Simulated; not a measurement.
# TmSi2Pd2, PBE: a self-consistent calculation at fixed positions

Program: an electronic-structure code (development build), plane waves with its own PAW datasets. The cell is a known structure type with other elements put in, then strained and with its atoms displaced. It was generated, and needn't be a real material.

## Input

Lengths are in Å, energies in eV and positions fractional. Keys for the starting density, mixing and convergence are left out.

```yaml
crystal:
  lattice:
    - [-0.024234, 4.146199, -0.039111]
    - [4.240661, -0.024234, 8.8e-05]
    - [2.10811, 2.106605, -4.895195]
  atoms:
    - { symbol: Tm, position: [0.980434, 0.987042, 0.008032] }
    - { symbol: Si, position: [0.375387, 0.399243, 0.23221] }
    - { symbol: Si, position: [0.622965, 0.630532, 0.763407] }
    - { symbol: Pd, position: [0.732619, 0.272759, 0.492561] }
    - { symbol: Pd, position: [0.249674, 0.747645, 0.500536] }
kpoints:
  mp_grid: { grid: [5, 5, 4], shift: [0.5, 0.0, 0.5] }
magnetization:
  spin_polarized: false
scf:
  occupations: { method: fermi_dirac }
  lower_state_search: "off"
hamiltonian:
  pseudopotentials: { kind: paw }
  xc: pbe
basis:
  ecutwfc: 420
```

## Result

- Free energy: -28132.9460 eV per cell, -5626.5892 eV per atom (its zero depends on the PAW datasets)
- Energy extrapolated to zero smearing: -28132.7268 eV per cell
- Valence electrons: 67
- k-points at the start of the run: 50
- Spin: not polarised

Electrons near each atom are the smooth valence density's integral over a sphere (radii in Å: Tm 1.40, Si 1.40, Pd 1.40). The spheres may overlap, only waves up to 11 Å⁻¹ are summed, and the values aren't ionic charges.

| Atom | Electrons |
|---|---|
| Tm 1 | 20.84 |
| Si 2 | 3.75 |
| Si 3 | 3.71 |
| Pd 4 | 17.55 |
| Pd 5 | 17.55 |

Long-wave Fourier components of the smooth valence density, as its integral over the cell times exp(-iG·r), in electrons:

| h k l | d, Å | Re | Im |
|---|---|---|---|
| 0 0 1 | 4.875 | -10.3 | -1.63 |
| 0 1 1 | 3.889 | 16.6 | 0.73 |
| 0 1 0 | 3.888 | 12.8 | 1.88 |
| 1 0 1 | 3.841 | 17.0 | 1.41 |
| 1 0 0 | 3.789 | 13.5 | 2.09 |
| 1 -1 0 | 2.982 | -5.04 | -1.89 |
| 1 1 1 | 2.947 | -5.55 | 1.92 |
| 1 0 2 | 2.581 | 12.9 | 0.12 |
| 0 1 2 | 2.580 | 14.4 | -0.32 |
| 0 1 -1 | 2.579 | 17.0 | 1.63 |
| 1 -1 1 | 2.559 | 34.1 | 2.70 |
| 1 1 2 | 2.537 | 34.2 | 2.15 |
| 1 0 -1 | 2.535 | 15.1 | 2.45 |
| 1 -1 -1 | 2.529 | 33.8 | 3.24 |

This state isn't known to be the ground state.
